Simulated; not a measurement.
# Cr5Dy, r2SCAN: a self-consistent calculation at fixed positions

Program: an electronic-structure code (development build), plane waves with its own PAW datasets. The cell is a known structure type with other elements put in, at an estimated volume. It was generated, and needn't be a real material.

## Input

Lengths are in Å, energies in eV and positions fractional. Keys for the starting density, mixing and convergence are left out.

```yaml
crystal:
  lattice:
    - [2.473659, 4.284499, 0.0]
    - [-2.473659, 4.284499, 0.0]
    - [0.0, 0.0, 4.139593]
  atoms:
    - { symbol: Cr, position: [0.3333, 0.3334, 0.0], spin: 3.0 }
    - { symbol: Cr, position: [0.6666, 0.6667, 0.0], spin: 3.0 }
    - { symbol: Cr, position: [0.5, 0.5, 0.5], spin: 3.0 }
    - { symbol: Cr, position: [0.5, 0.0, 0.5], spin: 3.0 }
    - { symbol: Cr, position: [0.0, 0.5, 0.5], spin: 3.0 }
    - { symbol: Dy, position: [0.0, 0.0, 0.0], spin: 5.0 }
kpoints:
  mp_grid: { grid: [4, 4, 4], shift: [0.0, 0.0, 0.0] }
magnetization:
  spin_polarized: true
scf:
  occupations: { method: fermi_dirac }
hamiltonian:
  pseudopotentials: { kind: paw }
  xc: r2scan
basis:
  ecutwfc: 500
```

## Result

- Free energy: -27528.3587 eV per cell, -4588.0598 eV per atom (its zero depends on the PAW datasets)
- Energy extrapolated to zero smearing: -27528.2546 eV per cell
- Valence electrons: 90
- k-points at the start of the run: 36 (the crystal's symmetry wasn't imposed)
- Spin: collinear
- Total spin moment of the cell: about 4.4 μB

Electrons near each atom are the smooth valence density's integral over a sphere (radii in Å: Cr 1.40, Dy 1.40). The spheres may overlap, only waves up to 11 Å⁻¹ are summed, and the values aren't ionic charges. The spin moments are the program's own, from other spheres that don't overlap.

| Atom | Electrons | Spin moment, μB |
|---|---|---|
| Cr 1 | 13.76 | -1.94 |
| Cr 2 | 13.76 | 2.10 |
| Cr 3 | 13.81 | 1.79 |
| Cr 4 | 13.82 | -1.33 |
| Cr 5 | 13.82 | -1.33 |
| Dy 6 | 17.94 | 5.02 |

Long-wave Fourier components of the smooth valence density, as its integral over the cell times exp(-iG·r), in electrons:

| h k l | d, Å | Re | Im |
|---|---|---|---|
| 0 1 0 | 4.285 | -7.23 | -0.01 |
| 1 0 0 | 4.285 | -7.23 | -0.02 |
| 1 1 0 | 4.285 | -7.24 | -0.01 |
| 0 0 1 | 4.140 | 4.04 | 0.00 |
| 0 1 1 | 2.977 | 12.5 | 0.03 |
| 0 1 -1 | 2.977 | 12.5 | 0.03 |
| 1 0 1 | 2.977 | 12.5 | 0.02 |
| 1 0 -1 | 2.977 | 12.5 | 0.02 |
| 1 1 1 | 2.977 | 12.5 | 0.03 |
| 1 1 -1 | 2.977 | 12.5 | 0.03 |
| 1 -1 0 | 2.474 | 18.8 | 0.01 |
| 1 2 0 | 2.474 | 18.8 | -0.07 |
| 2 1 0 | 2.474 | 18.8 | -0.06 |
| 0 2 0 | 2.142 | 23.3 | 0.03 |

This state isn't known to be the ground state. An open f shell has many self-consistent states, and a run often ends in a higher one.
